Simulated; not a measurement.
# Co4O8H4, PBE +U: a self-consistent calculation at fixed positions

Program: an electronic-structure code (development build), plane waves with its own PAW datasets. The cell is a known structure type with other elements put in, at an estimated volume. It was generated, and needn't be a real material. It carries a charge of -1 e.

## Input

Lengths are in Å, energies in eV and positions fractional. Keys for the starting density, mixing and convergence are left out.

```yaml
crystal:
  lattice:
    - [5.55472027, 0.0, 0.0]
    - [1.38868007, -5.91009826, 0.0]
    - [0.0, 0.0, -3.58178995]
  atoms:
    - { symbol: Co, position: [0.3417, 0.6332, 0.75], spin: 3.0 }
    - { symbol: Co, position: [0.8417, 0.6332, 0.75], spin: 3.0 }
    - { symbol: Co, position: [0.1583, 0.3668, 0.25], spin: 3.0 }
    - { symbol: Co, position: [0.6583, 0.3668, 0.25], spin: 3.0 }
    - { symbol: O, position: [0.14505, 0.4198, 0.7687] }
    - { symbol: O, position: [0.64505, 0.4198, 0.7687] }
    - { symbol: O, position: [0.35495, 0.5802, 0.2687] }
    - { symbol: O, position: [0.85495, 0.5802, 0.2687] }
    - { symbol: O, position: [0.0409, 0.8364, 0.7656] }
    - { symbol: O, position: [0.5409, 0.8364, 0.7656] }
    - { symbol: O, position: [0.4591, 0.1636, 0.2656] }
    - { symbol: O, position: [0.9591, 0.1636, 0.2656] }
    - { symbol: H, position: [0.0101, 0.9596, 0.6196] }
    - { symbol: H, position: [0.5101, 0.9596, 0.6196] }
    - { symbol: H, position: [0.4899, 0.0404, 0.1196] }
    - { symbol: H, position: [0.9899, 0.0404, 0.1196] }
kpoints:
  mp_grid: { grid: [4, 3, 5], shift: [0.0, 0.5, 0.0] }
magnetization:
  spin_polarized: true
scf:
  occupations: { method: fermi_dirac }
hamiltonian:
  pseudopotentials: { kind: paw }
  xc: pbe
  hubbard:
    projectors: all-electron-ortho-atomic
    sites: [{ species: Co, l: d, u_eff: 3.29 }]
total_charge: -1
basis:
  ecutwfc: 420
```

## Result

- Free energy: -25082.6998 eV per cell, -1567.6687 eV per atom (its zero depends on the PAW datasets)
- Energy extrapolated to zero smearing: -25082.6736 eV per cell
- Valence electrons: 121
- k-points at the start of the run: 21
- Spin: collinear
- Total spin moment of the cell: about 1.0 μB

Electrons near each atom are the smooth valence density's integral over a sphere (radii in Å: Co 1.39, O 0.95, H 0.66). The spheres may overlap, only waves up to 11 Å⁻¹ are summed, and the values aren't ionic charges. The spin moments are the program's own, from other spheres that don't overlap.

| Atom | Electrons | Spin moment, μB |
|---|---|---|
| Co 1 | 18.87 | 0.27 |
| Co 2 | 18.87 | 0.27 |
| Co 3 | 18.87 | 0.27 |
| Co 4 | 18.87 | 0.27 |
| O 5 | 5.90 | -0.04 |
| O 6 | 5.90 | -0.04 |
| O 7 | 5.90 | -0.04 |
| O 8 | 5.90 | -0.04 |
| O 9 | 6.07 | 0.00 |
| O 10 | 6.07 | 0.00 |
| O 11 | 6.07 | 0.00 |
| O 12 | 6.07 | 0.00 |
| H 13 | 1.29 | 0.00 |
| H 14 | 1.29 | 0.00 |
| H 15 | 1.29 | 0.00 |
| H 16 | 1.29 | 0.00 |

Long-wave Fourier components of the smooth valence density, as the integral over the cell of the density times exp(-iG·r), in electrons:

| h k l | d, Å | Re | Im |
|---|---|---|---|
| 0 1 0 | 5.910 | -46.3 | 0.00 |
| 0 1 1 | 3.063 | -44.8 | 0.10 |
| 0 1 -1 | 3.063 | 44.8 | 0.10 |
| 0 2 0 | 2.955 | -2.31 | 0.00 |
| 2 1 0 | 2.704 | -6.87 | 0.00 |
| 2 0 0 | 2.704 | -6.87 | 0.00 |
| 0 2 1 | 2.279 | 17.0 | 2.20 |
| 0 2 -1 | 2.279 | -17.0 | 2.20 |
| 2 2 0 | 2.270 | 52.1 | 0.00 |
| 2 -1 0 | 2.270 | 52.1 | 0.00 |
| 2 1 1 | 2.158 | 17.7 | 2.02 |
| 2 1 -1 | 2.158 | -17.7 | 2.02 |
| 2 0 1 | 2.158 | -17.7 | -2.02 |
| 2 0 -1 | 2.158 | 17.7 | -2.02 |

This state isn't known to be the ground state.
